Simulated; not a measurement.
# Sb4Ti2, PBE: a self-consistent calculation at fixed positions

Program: an electronic-structure code (development build), plane waves with its own PAW datasets. The cell is strained, with displaced atoms. It was generated, and needn't be a real material.

## Input

Lengths are in Å, energies in eV and positions fractional. Keys for the starting density, mixing and convergence are left out.

```yaml
crystal:
  lattice:
    - [-3.303029, 3.288173, 2.892731]
    - [3.343981, -3.280811, 2.931183]
    - [3.420172, 3.397954, -2.884305]
  atoms:
    - { symbol: Sb, position: [0.656543, 0.146562, 0.804491] }
    - { symbol: Sb, position: [0.148882, 0.363577, 0.50162] }
    - { symbol: Sb, position: [0.330002, 0.869832, 0.211114] }
    - { symbol: Sb, position: [0.885795, 0.670778, 0.529569] }
    - { symbol: Ti, position: [0.24614, 0.236049, 0.011106] }
    - { symbol: Ti, position: [0.77301, 0.757688, 0.996974] }
kpoints:
  mp_grid: { grid: [4, 4, 4], shift: [0.5, 0.5, 0.5] }
magnetization:
  spin_polarized: false
scf:
  occupations: { method: fermi_dirac }
  lower_state_search: "off"
hamiltonian:
  pseudopotentials: { kind: paw }
  xc: pbe
basis:
  ecutwfc: 420
```

## Result

- Free energy: -30938.9525 eV per cell, -5156.4921 eV per atom (its zero depends on the PAW datasets)
- Energy extrapolated to zero smearing: -30938.9206 eV per cell
- Valence electrons: 84
- k-points at the start of the run: 32
- Spin: not polarised

Electrons near each atom are the smooth valence density's integral over a sphere (radii in Å: Sb 1.40, Ti 1.40). The spheres may overlap, only waves up to 11 Å⁻¹ are summed, and the values aren't ionic charges.

| Atom | Electrons |
|---|---|
| Sb 1 | 13.17 |
| Sb 2 | 13.18 |
| Sb 3 | 13.21 |
| Sb 4 | 13.20 |
| Ti 5 | 10.91 |
| Ti 6 | 10.92 |

Long-wave Fourier components of the smooth valence density, as its integral over the cell times exp(-iG·r), in electrons:

| h k l | d, Å | Re | Im |
|---|---|---|---|
| 0 0 1 | 4.838 | 2.61 | 1.49 |
| 1 -1 0 | 4.672 | 1.09 | -3.72 |
| 0 1 0 | 4.443 | 3.09 | 0.67 |
| 1 0 0 | 4.395 | 5.11 | -2.28 |
| 0 1 -1 | 4.386 | 4.24 | 0.00 |
| 1 0 -1 | 4.382 | 3.68 | 1.44 |
| 1 -1 -1 | 3.380 | 7.41 | -1.89 |
| 1 -1 1 | 3.341 | 4.79 | -1.81 |
| 1 1 -1 | 2.912 | 20.6 | -1.16 |
| 0 1 1 | 2.724 | 23.2 | -3.16 |
| 1 0 1 | 2.703 | -26.8 | 2.49 |
| 1 0 -2 | 2.693 | 25.5 | 2.80 |
| 0 1 -2 | 2.684 | -24.6 | -1.56 |
| 1 -2 0 | 2.662 | -25.9 | -3.41 |

This state isn't known to be the ground state.
